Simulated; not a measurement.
# Dy4Pb2Pd4, r2SCAN: a self-consistent calculation at fixed positions

Program: an electronic-structure code (development build), plane waves with its own PAW datasets. The cell matches entry 1532876 of the Crystallography Open Database, at 0.980 times its volume per atom.

## Input

Lengths are in Å, energies in eV and positions fractional. Keys for the starting density, mixing and convergence are left out.

```yaml
crystal:
  lattice:
    - [7.69748411, 0.0, 0.0]
    - [0.0, 7.69748411, 0.0]
    - [0.0, 0.0, 3.63215564]
  atoms:
    - { symbol: Dy, position: [0.1726, 0.6726, 0.5], spin: 5.0 }
    - { symbol: Dy, position: [0.3274, 0.1726, 0.5], spin: 5.0 }
    - { symbol: Dy, position: [0.8274, 0.3274, 0.5], spin: 5.0 }
    - { symbol: Dy, position: [0.6726, 0.8274, 0.5], spin: 5.0 }
    - { symbol: Pb, position: [0.0, 0.0, 0.0] }
    - { symbol: Pb, position: [0.5, 0.5, 0.0] }
    - { symbol: Pd, position: [0.3741, 0.8741, 0.0], spin: 1.0 }
    - { symbol: Pd, position: [0.1259, 0.3741, 0.0], spin: 1.0 }
    - { symbol: Pd, position: [0.6259, 0.1259, 0.0], spin: 1.0 }
    - { symbol: Pd, position: [0.8741, 0.6259, 0.0], spin: 1.0 }
kpoints:
  mp_grid: { grid: [3, 3, 5], shift: [0.5, 0.5, 0.5] }
magnetization:
  spin_polarized: true
scf:
  occupations: { method: fermi_dirac }
hamiltonian:
  pseudopotentials: { kind: paw }
  xc: r2scan
basis:
  ecutwfc: 500
```

## Result

- Free energy: -94266.3377 eV per cell, -9426.6338 eV per atom (its zero depends on the PAW datasets)
- Energy extrapolated to zero smearing: -94266.1962 eV per cell
- Valence electrons: 180
- k-points at the start of the run: 23 (the crystal's symmetry wasn't imposed)
- Spin: collinear
- Total spin moment of the cell: about 19.5 μB

Electrons near each atom are the smooth valence density's integral over a sphere (radii in Å: Dy 1.40, Pb 1.40, Pd 1.40). The spheres may overlap, only waves up to 11 Å⁻¹ are summed, and the values aren't ionic charges. The spin moments are the program's own, from other spheres that don't overlap.

| Atom | Electrons | Spin moment, μB |
|---|---|---|
| Dy 1 | 17.83 | 4.80 |
| Dy 2 | 17.83 | 4.80 |
| Dy 3 | 17.83 | 4.80 |
| Dy 4 | 17.83 | 4.80 |
| Pb 5 | 12.15 | -0.01 |
| Pb 6 | 12.16 | -0.01 |
| Pd 7 | 17.46 | -0.01 |
| Pd 8 | 17.46 | -0.01 |
| Pd 9 | 17.46 | -0.01 |
| Pd 10 | 17.46 | -0.01 |

Long-wave Fourier components of the smooth valence density, as its integral over the cell times exp(-iG·r), in electrons:

| h k l | d, Å | Re | Im |
|---|---|---|---|
| 1 1 0 | 5.443 | -23.1 | 0.00 |
| 1 -1 0 | 5.443 | -23.1 | 0.00 |
| 0 2 0 | 3.849 | -14.8 | 0.00 |
| 2 0 0 | 3.849 | -14.8 | 0.00 |
| 0 0 1 | 3.632 | 14.6 | 0.00 |
| 1 2 0 | 3.442 | -3.44 | 0.00 |
| 1 -2 0 | 3.442 | 3.44 | 0.00 |
| 2 1 0 | 3.442 | 3.44 | 0.00 |
| 2 -1 0 | 3.442 | -3.44 | 0.00 |
| 1 1 1 | 3.021 | 2.90 | 0.00 |
| 1 1 -1 | 3.021 | 2.90 | 0.00 |
| 1 -1 1 | 3.021 | 2.90 | 0.00 |
| 1 -1 -1 | 3.021 | 2.90 | 0.00 |
| 2 2 0 | 2.721 | 28.3 | 0.00 |

A later search on this cell and these settings reached a state 1.2 meV per atom lower, so the state above isn't the ground state. An open f shell has many self-consistent states, and a run often ends in a higher one.
